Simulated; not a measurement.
# K2Sb2Al2O7, PBE: a self-consistent calculation at fixed positions

Program: an electronic-structure code (development build), plane waves with its own PAW datasets. The cell matches entry 2010514 of the Crystallography Open Database, at 0.997 times its volume per atom.

## Input

Lengths are in Å, energies in eV and positions fractional. Keys for the starting density, mixing and convergence are left out.

```yaml
crystal:
  lattice:
    - [5.626655, 0.0, 0.0]
    - [-2.813327, 4.872828, 0.0]
    - [0.0, 0.0, 8.036651]
  atoms:
    - { symbol: K, position: [0.33333, 0.66667, 0.58969] }
    - { symbol: K, position: [0.66667, 0.33333, 0.41031] }
    - { symbol: Sb, position: [0.33333, 0.66667, 0.15516] }
    - { symbol: Sb, position: [0.66667, 0.33333, 0.84484] }
    - { symbol: Al, position: [0.0, 0.0, 0.21158] }
    - { symbol: Al, position: [0.0, 0.0, 0.78842] }
    - { symbol: O, position: [0.16874, 0.83126, 0.2895] }
    - { symbol: O, position: [0.16874, 0.33748, 0.2895] }
    - { symbol: O, position: [0.66252, 0.83126, 0.2895] }
    - { symbol: O, position: [0.83126, 0.16874, 0.7105] }
    - { symbol: O, position: [0.33748, 0.16874, 0.7105] }
    - { symbol: O, position: [0.83126, 0.66252, 0.7105] }
    - { symbol: O, position: [0.0, 0.0, 0.0] }
kpoints:
  mp_grid: { grid: [4, 4, 3], shift: [0.0, 0.0, 0.5] }
magnetization:
  spin_polarized: false
scf:
  occupations: { method: fermi_dirac }
  lower_state_search: "off"
hamiltonian:
  pseudopotentials: { kind: paw }
  xc: pbe
basis:
  ecutwfc: 420
```

## Result

- Free energy: -21101.8231 eV per cell, -1623.2172 eV per atom (its zero depends on the PAW datasets)
- Energy extrapolated to zero smearing: -21101.8231 eV per cell
- Valence electrons: 96
- k-points at the start of the run: 9
- Spin: not polarised

Electrons near each atom are the smooth valence density's integral over a sphere (radii in Å: K 1.40, Sb 1.40, Al 1.40, O 0.95). The spheres may overlap, only waves up to 11 Å⁻¹ are summed, and the values aren't ionic charges.

| Atom | Electrons |
|---|---|
| K 1 | 7.84 |
| K 2 | 7.84 |
| Sb 3 | 13.63 |
| Sb 4 | 13.63 |
| Al 5 | 4.64 |
| Al 6 | 4.64 |
| O 7 | 5.81 |
| O 8 | 5.81 |
| O 9 | 5.81 |
| O 10 | 5.81 |
| O 11 | 5.81 |
| O 12 | 5.81 |
| O 13 | 5.85 |

Long-wave Fourier components of the smooth valence density, as its integral over the cell times exp(-iG·r), in electrons:

| h k l | d, Å | Re | Im |
|---|---|---|---|
| 0 0 1 | 8.037 | -0.05 | 0.00 |
| 0 1 0 | 4.873 | -5.08 | 0.00 |
| 1 0 0 | 4.873 | -5.08 | 0.00 |
| 1 -1 0 | 4.873 | -5.08 | 0.00 |
| 0 1 1 | 4.167 | 22.8 | 0.00 |
| 0 1 -1 | 4.167 | -14.8 | 0.00 |
| 1 0 1 | 4.167 | -14.8 | 0.00 |
| 1 0 -1 | 4.167 | 22.8 | 0.00 |
| 1 -1 1 | 4.167 | 22.8 | 0.00 |
| 1 -1 -1 | 4.167 | -14.8 | 0.00 |
| 0 0 2 | 4.018 | -26.3 | 0.00 |
| 0 1 2 | 3.100 | 19.8 | 0.00 |
| 0 1 -2 | 3.100 | -17.8 | 0.00 |
| 1 0 2 | 3.100 | -17.8 | 0.00 |

This state isn't known to be the ground state.
